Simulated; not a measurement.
# Si3GeCe2Ag4, PBE: a self-consistent calculation at fixed positions

Program: an electronic-structure code (development build), plane waves with its own PAW datasets. The cell is a crystal's, with a point defect. It was generated, and needn't be a real material.

## Input

Lengths are in Å, energies in eV and positions fractional. Keys for the starting density, mixing and convergence are left out.

```yaml
crystal:
  lattice:
    - [-0.036789, 8.523872, -0.231572]
    - [4.33704, -0.018394, -0.031825]
    - [2.199189, 2.26681, -5.567958]
  atoms:
    - { symbol: Si, position: [0.195075, 0.381358, 0.242201] }
    - { symbol: Si, position: [0.694142, 0.3851, 0.2413] }
    - { symbol: Ge, position: [0.320778, 0.632771, 0.748456] }
    - { symbol: Si, position: [0.835782, 0.648708, 0.726014] }
    - { symbol: Ce, position: [0.996425, 0.006211, 0.999351] }
    - { symbol: Ce, position: [0.507419, 0.987995, 0.043322] }
    - { symbol: Ag, position: [0.376769, 0.263435, 0.486173] }
    - { symbol: Ag, position: [0.861101, 0.23176, 0.533749] }
    - { symbol: Ag, position: [0.127692, 0.777419, 0.491322] }
    - { symbol: Ag, position: [0.620304, 0.7897, 0.494682] }
kpoints:
  mp_grid: { grid: [3, 5, 4], shift: [0.5, 0.0, 0.0] }
magnetization:
  spin_polarized: false
scf:
  occupations: { method: fermi_dirac }
  lower_state_search: "off"
hamiltonian:
  pseudopotentials: { kind: paw }
  xc: pbe
basis:
  ecutwfc: 420
```

## Result

- Free energy: -49718.2221 eV per cell, -4971.8222 eV per atom (its zero depends on the PAW datasets)
- Energy extrapolated to zero smearing: -49717.9579 eV per cell
- Valence electrons: 126
- k-points at the start of the run: 31
- Spin: not polarised

Electrons near each atom are the smooth valence density's integral over a sphere (radii in Å: Si 1.40, Ge 1.40, Ce 1.40, Ag 1.40). The spheres may overlap, only waves up to 11 Å⁻¹ are summed, and the values aren't ionic charges.

| Atom | Electrons |
|---|---|
| Si 1 | 3.32 |
| Si 2 | 3.36 |
| Ge 3 | 13.08 |
| Si 4 | 3.54 |
| Ce 5 | 9.23 |
| Ce 6 | 9.26 |
| Ag 7 | 18.32 |
| Ag 8 | 18.31 |
| Ag 9 | 18.36 |
| Ag 10 | 18.31 |

Long-wave Fourier components of the smooth valence density, as its integral over the cell times exp(-iG·r), in electrons:

| h k l | d, Å | Re | Im |
|---|---|---|---|
| 1 0 0 | 7.798 | -5.80 | -7.65 |
| 1 0 1 | 5.703 | 7.03 | 1.69 |
| 0 0 1 | 5.488 | -49.1 | 7.77 |
| 0 1 1 | 4.054 | -2.61 | -7.36 |
| 2 0 1 | 4.043 | -1.16 | -7.52 |
| 0 1 0 | 4.013 | 8.48 | 6.92 |
| 2 0 0 | 3.899 | 0.36 | 7.30 |
| 1 -1 0 | 3.827 | -3.86 | 11.6 |
| 1 0 -1 | 3.820 | -3.05 | -0.71 |
| 1 1 1 | 3.817 | -2.17 | 9.52 |
| 1 -1 -1 | 3.411 | 11.6 | 3.95 |
| 1 1 0 | 3.356 | 10.9 | 5.91 |
| 2 -1 0 | 3.052 | -28.1 | -8.42 |
| 2 1 1 | 3.024 | -28.8 | 0.01 |

This state isn't known to be the ground state.
